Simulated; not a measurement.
# Lu4Ge4Ta4, r2SCAN: a self-consistent calculation at fixed positions

Program: an electronic-structure code (development build), plane waves with its own PAW datasets. The cell is a known structure type with other elements put in, then strained and with its atoms displaced. It was generated, and needn't be a real material.

## Input

Lengths are in Å, energies in eV and positions fractional. Keys for the starting density, mixing and convergence are left out.

```yaml
crystal:
  lattice:
    - [7.060304, 0.06539, -0.027638]
    - [0.037988, 4.075701, -0.015841]
    - [-0.031767, -0.031343, 8.153753]
  atoms:
    - { symbol: Lu, position: [0.025828, 0.248012, 0.677595] }
    - { symbol: Lu, position: [0.470713, 0.758079, 0.175843] }
    - { symbol: Lu, position: [0.529146, 0.254937, 0.822835] }
    - { symbol: Lu, position: [0.967686, 0.74307, 0.31185] }
    - { symbol: Ge, position: [0.280139, 0.246926, 0.375278] }
    - { symbol: Ge, position: [0.240434, 0.747796, 0.879405] }
    - { symbol: Ge, position: [0.773668, 0.248795, 0.129853] }
    - { symbol: Ge, position: [0.721035, 0.744999, 0.624146] }
    - { symbol: Ta, position: [0.142939, 0.222064, 0.047346] }
    - { symbol: Ta, position: [0.352935, 0.760807, 0.55567] }
    - { symbol: Ta, position: [0.630341, 0.243516, 0.437424] }
    - { symbol: Ta, position: [0.861686, 0.76797, 0.938594] }
kpoints:
  mp_grid: { grid: [3, 5, 3], shift: [0.0, 0.0, 0.5] }
magnetization:
  spin_polarized: false
scf:
  occupations: { method: fermi_dirac, width: 0.0905 }
  lower_state_search: "off"
hamiltonian:
  pseudopotentials: { kind: paw }
  xc: r2scan
basis:
  ecutwfc: 500
```

## Result

- Free energy: -115968.7304 eV per cell, -9664.0609 eV per atom (its zero depends on the PAW datasets)
- Energy extrapolated to zero smearing: -115968.6072 eV per cell
- Valence electrons: 208
- k-points at the start of the run: 23
- Spin: not polarised

Electrons near each atom are the smooth valence density's integral over a sphere (radii in Å: Lu 1.40, Ge 1.40, Ta 1.40). The spheres may overlap, only waves up to 11 Å⁻¹ are summed, and the values aren't ionic charges.

| Atom | Electrons |
|---|---|
| Lu 1 | 22.95 |
| Lu 2 | 22.96 |
| Lu 3 | 22.94 |
| Lu 4 | 22.93 |
| Ge 5 | 13.47 |
| Ge 6 | 13.45 |
| Ge 7 | 13.40 |
| Ge 8 | 13.38 |
| Ta 9 | 11.31 |
| Ta 10 | 11.29 |
| Ta 11 | 11.32 |
| Ta 12 | 11.25 |

Long-wave Fourier components of the smooth valence density, as its integral over the cell times exp(-iG·r), in electrons:

| h k l | d, Å | Re | Im |
|---|---|---|---|
| 0 0 1 | 8.153 | 1.84 | -0.63 |
| 1 0 0 | 7.059 | -2.29 | -0.16 |
| 1 0 -1 | 5.357 | -7.68 | -0.35 |
| 1 0 1 | 5.317 | -6.21 | -0.51 |
| 0 0 2 | 4.077 | -23.7 | -0.16 |
| 0 1 0 | 4.075 | 3.11 | 0.02 |
| 0 1 -1 | 3.656 | -25.4 | 2.39 |
| 0 1 1 | 3.634 | 29.0 | 0.44 |
| 1 1 0 | 3.558 | 0.24 | -1.54 |
| 1 0 -2 | 3.542 | -17.8 | -1.07 |
| 2 0 0 | 3.530 | 24.1 | 3.28 |
| 1 0 2 | 3.519 | 13.8 | -6.09 |
| 1 -1 0 | 3.501 | -0.25 | -1.23 |
| 1 1 -1 | 3.274 | 13.6 | -1.94 |

This state isn't known to be the ground state.
